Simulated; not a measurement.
# Ba2SbAgCl6, r2SCAN with spin-orbit coupling: a self-consistent calculation at fixed positions

Program: an electronic-structure code (development build), plane waves with its own PAW datasets. The cell is a known structure type with other elements put in, at an estimated volume. It was generated, and needn't be a real material.

## Input

Lengths are in Å, energies in eV and positions fractional. Keys for the starting density, mixing and convergence are left out.

```yaml
crystal:
  lattice:
    - [0.0, 5.249263, 5.249263]
    - [5.249263, 0.0, 5.249263]
    - [5.249263, 5.249263, 0.0]
  atoms:
    - { symbol: Ba, position: [0.25, 0.25, 0.25] }
    - { symbol: Ba, position: [0.75, 0.75, 0.75] }
    - { symbol: Sb, position: [0.0, 0.0, 0.0] }
    - { symbol: Ag, position: [0.5, 0.5, 0.5] }
    - { symbol: Cl, position: [0.75373, 0.24627, 0.24627] }
    - { symbol: Cl, position: [0.24627, 0.75373, 0.24627] }
    - { symbol: Cl, position: [0.24627, 0.75373, 0.75373] }
    - { symbol: Cl, position: [0.75373, 0.24627, 0.75373] }
    - { symbol: Cl, position: [0.24627, 0.24627, 0.75373] }
    - { symbol: Cl, position: [0.75373, 0.75373, 0.24627] }
kpoints:
  mp_grid: { grid: [3, 3, 3], shift: [0.0, 0.0, 0.0] }
magnetization:
  noncollinear: true
  spin_orbit: true
scf:
  occupations: { method: cold, width: 0.0844 }
hamiltonian:
  pseudopotentials: { kind: paw_fr }
  xc: r2scan
total_charge: 2
basis:
  ecutwfc: 500
```

## Result

- Free energy: -32516.6257 eV per cell, -3251.6626 eV per atom (its zero depends on the PAW datasets)
- Energy extrapolated to zero smearing: -32516.6257 eV per cell
- Valence electrons: 94
- k-points at the start of the run: 4
- Spin: spinor wavefunctions, with every site's spin moment under 0.01 μB

Electrons near each atom are the smooth valence density's integral over a sphere (radii in Å: Ba 1.40, Sb 1.40, Ag 1.40, Cl 1.28). The spheres may overlap, only waves up to 11 Å⁻¹ are summed, and the values aren't ionic charges.

| Atom | Electrons |
|---|---|
| Ba 1 | 7.16 |
| Ba 2 | 7.16 |
| Sb 3 | 12.84 |
| Ag 4 | 17.89 |
| Cl 5 | 6.20 |
| Cl 6 | 6.20 |
| Cl 7 | 6.20 |
| Cl 8 | 6.20 |
| Cl 9 | 6.20 |
| Cl 10 | 6.20 |

Long-wave Fourier components of the smooth valence density, as its integral over the cell times exp(-iG·r), in electrons:

| h k l | d, Å | Re | Im |
|---|---|---|---|
| 0 0 1 | 6.061 | -3.50 | 0.00 |
| 0 1 0 | 6.061 | -3.50 | 0.00 |
| 1 0 0 | 6.061 | -3.50 | 0.00 |
| 1 1 1 | 6.061 | -3.50 | 0.00 |
| 0 1 1 | 5.249 | 26.8 | 0.00 |
| 1 0 1 | 5.249 | 26.8 | 0.00 |
| 1 1 0 | 5.249 | 26.8 | 0.00 |
| 0 1 -1 | 3.712 | 24.7 | 0.00 |
| 1 0 -1 | 3.712 | 24.7 | 0.00 |
| 1 1 2 | 3.712 | 24.7 | 0.00 |
| 1 2 1 | 3.712 | 24.7 | 0.00 |
| 1 -1 0 | 3.712 | 24.7 | 0.00 |
| 2 1 1 | 3.712 | 24.7 | 0.00 |
| 0 1 2 | 3.165 | -4.19 | 0.00 |

This state isn't known to be the ground state.
